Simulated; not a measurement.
# Li2S, PBE0: a self-consistent calculation at fixed positions

Program: an electronic-structure code (development build), plane waves with its own PAW datasets. The cell is a known structure type with other elements put in, at an estimated volume. It was generated, and needn't be a real material.

## Input

Lengths are in Å, energies in eV and positions fractional. Keys for the starting density, mixing and convergence are left out.

```yaml
crystal:
  lattice:
    - [0.0, 2.919171, 2.919171]
    - [2.919171, 0.0, 2.919171]
    - [2.919171, 2.919171, 0.0]
  atoms:
    - { symbol: Li, position: [0.25, 0.25, 0.25] }
    - { symbol: Li, position: [0.75, 0.75, 0.75] }
    - { symbol: S, position: [0.0, 0.0, 0.0] }
kpoints:
  mp_grid: { grid: [3, 3, 3], shift: [0, 0, 0] }
magnetization:
  spin_polarized: false
scf:
  occupations: { method: fermi_dirac }
hamiltonian:
  pseudopotentials: { kind: paw }
  xc: pbe0
basis:
  ecutwfc: 420
```

## Result

The hybrid ran on the mesh above. Its free energy and density were then corrected to a 5×5×5 mesh, by adding the change that a PBE run showed between the two meshes.

- Free energy: -1316.5959 eV per cell, -438.8653 eV per atom (its zero depends on the PAW datasets)
- Valence electrons: 12
- k-points at the start of the run: 4
- Spin: not polarised

Electrons near each atom are the smooth valence density's integral over a sphere (radii in Å: Li 1.40, S 1.32). The spheres may overlap, only waves up to 11 Å⁻¹ are summed, and the values aren't ionic charges.

| Atom | Electrons |
|---|---|
| Li 1 | 2.77 |
| Li 2 | 2.77 |
| S 3 | 5.40 |

Long-wave Fourier components of the smooth valence density, as its integral over the cell times exp(-iG·r), in electrons:

| h k l | d, Å | Re | Im |
|---|---|---|---|
| 0 1 0 | 3.371 | 3.26 | 0.00 |
| 1 0 0 | 3.371 | 3.26 | 0.00 |
| 1 1 1 | 3.371 | 3.26 | 0.00 |
| 0 0 1 | 3.371 | 3.26 | 0.00 |
| 0 1 1 | 2.919 | -1.09 | 0.00 |
| 1 0 1 | 2.919 | -1.09 | 0.00 |
| 1 1 0 | 2.919 | -1.09 | 0.00 |
| 1 1 2 | 2.064 | 3.91 | 0.00 |
| 1 -1 0 | 2.064 | 3.91 | 0.00 |
| 0 1 -1 | 2.064 | 3.91 | 0.00 |
| 1 0 -1 | 2.064 | 3.91 | 0.00 |
| 1 2 1 | 2.064 | 3.91 | 0.00 |
| 2 1 1 | 2.064 | 3.91 | 0.00 |
| 0 2 1 | 1.760 | 0.27 | 0.00 |

This state isn't known to be the ground state.
